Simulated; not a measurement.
# Ni4H4Sn4Ce4, a composed functional: a self-consistent calculation at fixed positions

Program: an electronic-structure code (development build), plane waves with its own PAW datasets. The cell is a slab in vacuum. It was generated, and needn't be a real material.

## Input

Lengths are in Å, energies in eV and positions fractional. Keys for the starting density, mixing and convergence are left out.

```yaml
crystal:
  lattice:
    - [8.758184, 0.0, 0.0]
    - [0.001949, -4.410335, 0.0]
    - [0.0, 0.0, 23.86966575]
  atoms:
    - { symbol: Ni, position: [0.893425, 0.743231, 0.42141801] }
    - { symbol: Ni, position: [0.076451, 0.240797, 0.55025887] }
    - { symbol: Ni, position: [0.392124, 0.278379, 0.39419161] }
    - { symbol: Ni, position: [0.5732, 0.745648, 0.57733118] }
    - { symbol: H, position: [0.053033, 0.206825, 0.61679436] }
    - { symbol: H, position: [0.943384, 0.727459, 0.3561005] }
    - { symbol: H, position: [0.576999, 0.715884, 0.50628554] }
    - { symbol: H, position: [0.426152, 0.206661, 0.4591058] }
    - { symbol: Sn, position: [0.570581, 0.750102, 0.38487317] }
    - { symbol: Sn, position: [0.379895, 0.242407, 0.58346866] }
    - { symbol: Sn, position: [0.081389, 0.222077, 0.42508871] }
    - { symbol: Sn, position: [0.920762, 0.736455, 0.53807502] }
    - { symbol: Ce, position: [0.287486, 0.790377, 0.49615846] }
    - { symbol: Ce, position: [0.687369, 0.263603, 0.47913618] }
    - { symbol: Ce, position: [0.77295, 0.275186, 0.63775063] }
    - { symbol: Ce, position: [0.176858, 0.731459, 0.6438995] }
kpoints:
  mp_grid: { grid: [2, 4, 1], shift: [0.0, 0.5, 0.0] }
magnetization:
  spin_polarized: false
scf:
  occupations: { method: fermi_dirac }
  lower_state_search: standard
hamiltonian:
  pseudopotentials: { kind: paw }
  xc: { exchange: r2scan, correlation: pbe }
efield:
  axis: 3
  dipole_correction: true
basis:
  ecutwfc: 500
```

## Result

- Free energy: -73950.5271 eV per cell, -4621.9079 eV per atom (its zero depends on the PAW datasets)
- Energy extrapolated to zero smearing: -73950.0231 eV per cell
- Valence electrons: 180
- k-points at the start of the run: 4
- Spin: not polarised

Electrons near each atom are the smooth valence density's integral over a sphere (radii in Å: Ni 1.38, H 0.66, Sn 1.40, Ce 1.40). The spheres may overlap, only waves up to 11 Å⁻¹ are summed, and the values aren't ionic charges.

| Atom | Electrons |
|---|---|
| Ni 1 | 17.51 |
| Ni 2 | 17.73 |
| Ni 3 | 17.43 |
| Ni 4 | 17.45 |
| H 5 | 0.69 |
| H 6 | 0.60 |
| H 7 | 0.67 |
| H 8 | 0.69 |
| Sn 9 | 12.13 |
| Sn 10 | 12.37 |
| Sn 11 | 12.13 |
| Sn 12 | 12.36 |
| Ce 13 | 9.27 |
| Ce 14 | 9.22 |
| Ce 15 | 9.20 |
| Ce 16 | 9.26 |

Long-wave Fourier components of the smooth valence density, as the integral over the cell of the density times exp(-iG·r), in electrons:

| h k l | d, Å | Re | Im |
|---|---|---|---|
| 0 0 1 | 23.870 | -153 | 5.15 |
| 0 0 2 | 11.935 | 85.6 | -4.90 |
| 1 0 0 | 8.758 | 1.36 | -3.37 |
| 1 0 1 | 8.222 | -1.48 | 8.06 |
| 1 0 -1 | 8.222 | -5.28 | -2.64 |
| 0 0 3 | 7.957 | -12.7 | 1.37 |
| 1 0 2 | 7.061 | 5.81 | -5.64 |
| 1 0 -2 | 7.061 | 12.3 | 3.49 |
| 0 0 4 | 5.967 | -37.1 | -2.05 |
| 1 0 3 | 5.889 | -12.2 | -3.34 |
| 1 0 -3 | 5.889 | -20.3 | 1.89 |
| 1 0 4 | 4.931 | 15.9 | 12.3 |
| 1 0 -4 | 4.931 | 25.7 | -8.59 |
| 0 0 5 | 4.774 | 54.2 | 11.2 |

This state isn't known to be the ground state. Spin polarisation was switched off, and a magnetic state may lie much lower.
